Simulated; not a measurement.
# Tl2Cl2, a composed functional: a self-consistent calculation at fixed positions

Program: an electronic-structure code (development build), plane waves with its own PAW datasets. The cell is strained, with displaced atoms. It was generated, and needn't be a real material.

## Input

Lengths are in Å, energies in eV and positions fractional. Keys for the starting density, mixing and convergence are left out.

```yaml
crystal:
  lattice:
    - [7.484874, 0.015755, 0.011692]
    - [0.007878, 3.702517, 0.030296]
    - [0.005846, 0.030296, 3.720781]
  atoms:
    - { symbol: Tl, position: [0.999604, 0.96823, 0.980959] }
    - { symbol: Tl, position: [0.488662, 0.950889, 0.957532] }
    - { symbol: Cl, position: [0.232133, 0.463999, 0.538034] }
    - { symbol: Cl, position: [0.784297, 0.517559, 0.50368] }
kpoints:
  mp_grid: { grid: [3, 5, 5], shift: [0.0, 0.0, 0.0] }
magnetization:
  spin_polarized: false
scf:
  occupations: { method: fermi_dirac, width: 0.0173 }
  lower_state_search: "off"
hamiltonian:
  pseudopotentials: { kind: paw }
  xc: { exchange: { rpw86: 0.66, pbe: 0.34 }, correlation: pbe }
basis:
  ecutwfc: 420
```

## Result

- Free energy: -25180.4450 eV per cell, -6295.1113 eV per atom (its zero depends on the PAW datasets)
- Energy extrapolated to zero smearing: -25180.4450 eV per cell
- Valence electrons: 40
- k-points at the start of the run: 38
- Spin: not polarised

Electrons near each atom are the smooth valence density's integral over a sphere (radii in Å: Tl 1.40, Cl 1.28). The spheres may overlap, only waves up to 11 Å⁻¹ are summed, and the values aren't ionic charges.

| Atom | Electrons |
|---|---|
| Tl 1 | 11.19 |
| Tl 2 | 11.12 |
| Cl 3 | 6.20 |
| Cl 4 | 6.20 |

Long-wave Fourier components of the smooth valence density, as its integral over the cell times exp(-iG·r), in electrons:

| h k l | d, Å | Re | Im |
|---|---|---|---|
| 1 0 0 | 7.485 | 2.14 | -0.88 |
| 2 0 0 | 3.742 | 8.10 | 2.11 |
| 0 0 1 | 3.720 | 7.43 | 4.35 |
| 0 1 0 | 3.702 | 7.21 | 3.65 |
| 1 0 1 | 3.336 | -0.03 | -1.53 |
| 1 0 -1 | 3.327 | -2.04 | 0.41 |
| 1 1 0 | 3.324 | -2.21 | -1.32 |
| 1 -1 0 | 3.313 | 0.15 | 0.28 |
| 0 1 1 | 2.646 | 16.4 | 4.66 |
| 2 0 1 | 2.643 | 16.9 | 1.76 |
| 2 1 0 | 2.638 | 16.2 | 3.54 |
| 2 0 -1 | 2.634 | 17.0 | -1.26 |
| 2 -1 0 | 2.626 | 17.2 | -3.03 |
| 0 1 -1 | 2.603 | 17.0 | 1.74 |

This state isn't known to be the ground state.
